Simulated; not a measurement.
# Pd7As4, r2SCAN: a self-consistent calculation at fixed positions

Program: an electronic-structure code (development build), plane waves with its own PAW datasets. The cell is a crystal's, with a point defect. It was generated, and needn't be a real material.

## Input

Lengths are in Å, energies in eV and positions fractional. Keys for the starting density, mixing and convergence are left out.

```yaml
crystal:
  lattice:
    - [3.276839, 0.007409, -0.042789]
    - [1.619189, -8.412687, 0.053708]
    - [0.086711, 0.058641, -6.629963]
  atoms:
    - { symbol: Pd, position: [0.999439, 0.068383, 0.006678] }
    - { symbol: Pd, position: [0.237922, 0.661921, 0.904996] }
    - { symbol: Pd, position: [0.865648, 0.342899, 0.408736] }
    - { symbol: Pd, position: [0.288425, 0.341156, 0.060937] }
    - { symbol: Pd, position: [0.669104, 0.667921, 0.558141] }
    - { symbol: Pd, position: [0.603413, 0.837642, 0.160697] }
    - { symbol: Pd, position: [0.539617, 0.167797, 0.700213] }
    - { symbol: As, position: [0.550885, 0.893535, 0.819287] }
    - { symbol: As, position: [0.408798, 0.117608, 0.403844] }
    - { symbol: As, position: [0.214687, 0.591089, 0.307181] }
    - { symbol: As, position: [0.762747, 0.436745, 0.806043] }
kpoints:
  mp_grid: { grid: [6, 2, 3], shift: [0.5, 0.5, 0.5] }
magnetization:
  spin_polarized: false
scf:
  occupations: { method: fermi_dirac }
  lower_state_search: "off"
hamiltonian:
  pseudopotentials: { kind: paw }
  xc: r2scan
basis:
  ecutwfc: 500
```

## Result

- Free energy: -68360.3377 eV per cell, -6214.5762 eV per atom (its zero depends on the PAW datasets)
- Energy extrapolated to zero smearing: -68360.2685 eV per cell
- Valence electrons: 186
- k-points at the start of the run: 18
- Spin: not polarised

Electrons near each atom are the smooth valence density's integral over a sphere (radii in Å: Pd 1.40, As 1.40). The spheres may overlap, only waves up to 11 Å⁻¹ are summed, and the values aren't ionic charges.

| Atom | Electrons |
|---|---|
| Pd 1 | 17.42 |
| Pd 2 | 17.51 |
| Pd 3 | 17.46 |
| Pd 4 | 17.44 |
| Pd 5 | 17.51 |
| Pd 6 | 17.39 |
| Pd 7 | 17.76 |
| As 8 | 14.46 |
| As 9 | 14.50 |
| As 10 | 14.21 |
| As 11 | 14.27 |

Long-wave Fourier components of the smooth valence density, as the integral over the cell of the density times exp(-iG·r), in electrons:

| h k l | d, Å | Re | Im |
|---|---|---|---|
| 0 1 0 | 8.415 | -6.49 | -5.14 |
| 0 0 1 | 6.628 | 14.1 | 5.68 |
| 0 1 -1 | 5.252 | 13.2 | 5.11 |
| 0 1 1 | 5.162 | 10.5 | 11.1 |
| 0 2 0 | 4.208 | -12.5 | -11.8 |
| 0 2 -1 | 3.581 | 0.51 | 19.3 |
| 0 2 1 | 3.524 | 18.4 | 23.4 |
| 0 0 2 | 3.314 | 5.94 | 18.2 |
| 1 0 0 | 3.218 | -24.7 | 4.00 |
| 1 1 0 | 3.213 | -18.5 | -5.88 |
| 0 1 -2 | 3.102 | -2.38 | 3.52 |
| 0 1 2 | 3.065 | 3.26 | -20.3 |
| 1 0 1 | 2.929 | -8.19 | -33.9 |
| 1 1 1 | 2.917 | 17.1 | 18.9 |

This state isn't known to be the ground state.
